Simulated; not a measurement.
# Pd4Te4, PBE: a self-consistent calculation at fixed positions

Program: an electronic-structure code (development build), plane waves with its own PAW datasets. The cell is disordered. It was generated, and needn't be a real material.

## Input

Lengths are in Å, energies in eV and positions fractional. Keys for the starting density, mixing and convergence are left out.

```yaml
crystal:
  lattice:
    - [4.856042, -0.321038, 1.607178]
    - [-0.046979, 6.374716, 0.835383]
    - [-0.607454, -1.307543, 5.911861]
  atoms:
    - { symbol: Pd, position: [0.992379, 0.031189, 0.17262] }
    - { symbol: Pd, position: [0.51835, 0.2921, 0.258081] }
    - { symbol: Pd, position: [0.117756, 0.455681, 0.042494] }
    - { symbol: Pd, position: [0.417503, 0.619708, 0.628473] }
    - { symbol: Te, position: [0.278047, 0.07592, 0.697934] }
    - { symbol: Te, position: [0.87035, 0.752984, 0.811797] }
    - { symbol: Te, position: [0.466672, 0.833691, 0.224225] }
    - { symbol: Te, position: [0.966659, 0.370634, 0.520953] }
kpoints:
  mp_grid: { grid: [4, 3, 3], shift: [0.0, 0.0, 0.0] }
magnetization:
  spin_polarized: false
scf:
  occupations: { method: fermi_dirac }
  lower_state_search: "off"
hamiltonian:
  pseudopotentials: { kind: paw }
  xc: pbe
basis:
  ecutwfc: 420
```

## Result

- Free energy: -55810.3969 eV per cell, -6976.2996 eV per atom (its zero depends on the PAW datasets)
- Energy extrapolated to zero smearing: -55810.3028 eV per cell
- Valence electrons: 136
- k-points at the start of the run: 19
- Spin: not polarised

Electrons near each atom are the smooth valence density's integral over a sphere (radii in Å: Pd 1.40, Te 1.40). The spheres may overlap, only waves up to 11 Å⁻¹ are summed, and the values aren't ionic charges.

| Atom | Electrons |
|---|---|
| Pd 1 | 17.16 |
| Pd 2 | 17.07 |
| Pd 3 | 17.07 |
| Pd 4 | 17.16 |
| Te 5 | 13.98 |
| Te 6 | 14.08 |
| Te 7 | 14.00 |
| Te 8 | 14.01 |

Long-wave Fourier components of the smooth valence density, as its integral over the cell times exp(-iG·r), in electrons:

| h k l | d, Å | Re | Im |
|---|---|---|---|
| 0 1 0 | 6.405 | -5.78 | -2.80 |
| 0 0 1 | 5.911 | 0.55 | -8.97 |
| 1 0 0 | 4.995 | 4.60 | -18.6 |
| 0 1 -1 | 4.533 | 26.0 | 15.1 |
| 1 0 1 | 4.317 | 21.9 | 8.36 |
| 0 1 1 | 4.177 | -12.5 | -4.16 |
| 1 -1 0 | 3.957 | 7.11 | 11.1 |
| 1 1 0 | 3.921 | -4.54 | -7.73 |
| 1 -1 1 | 3.698 | 13.4 | 7.88 |
| 1 1 1 | 3.472 | -3.60 | 4.43 |
| 1 0 -1 | 3.456 | 10.5 | -7.22 |
| 0 2 0 | 3.203 | 2.34 | 6.45 |
| 1 1 -1 | 3.095 | -15.3 | 30.4 |
| 1 -1 -1 | 2.990 | -0.69 | -6.39 |

This state isn't known to be the ground state.
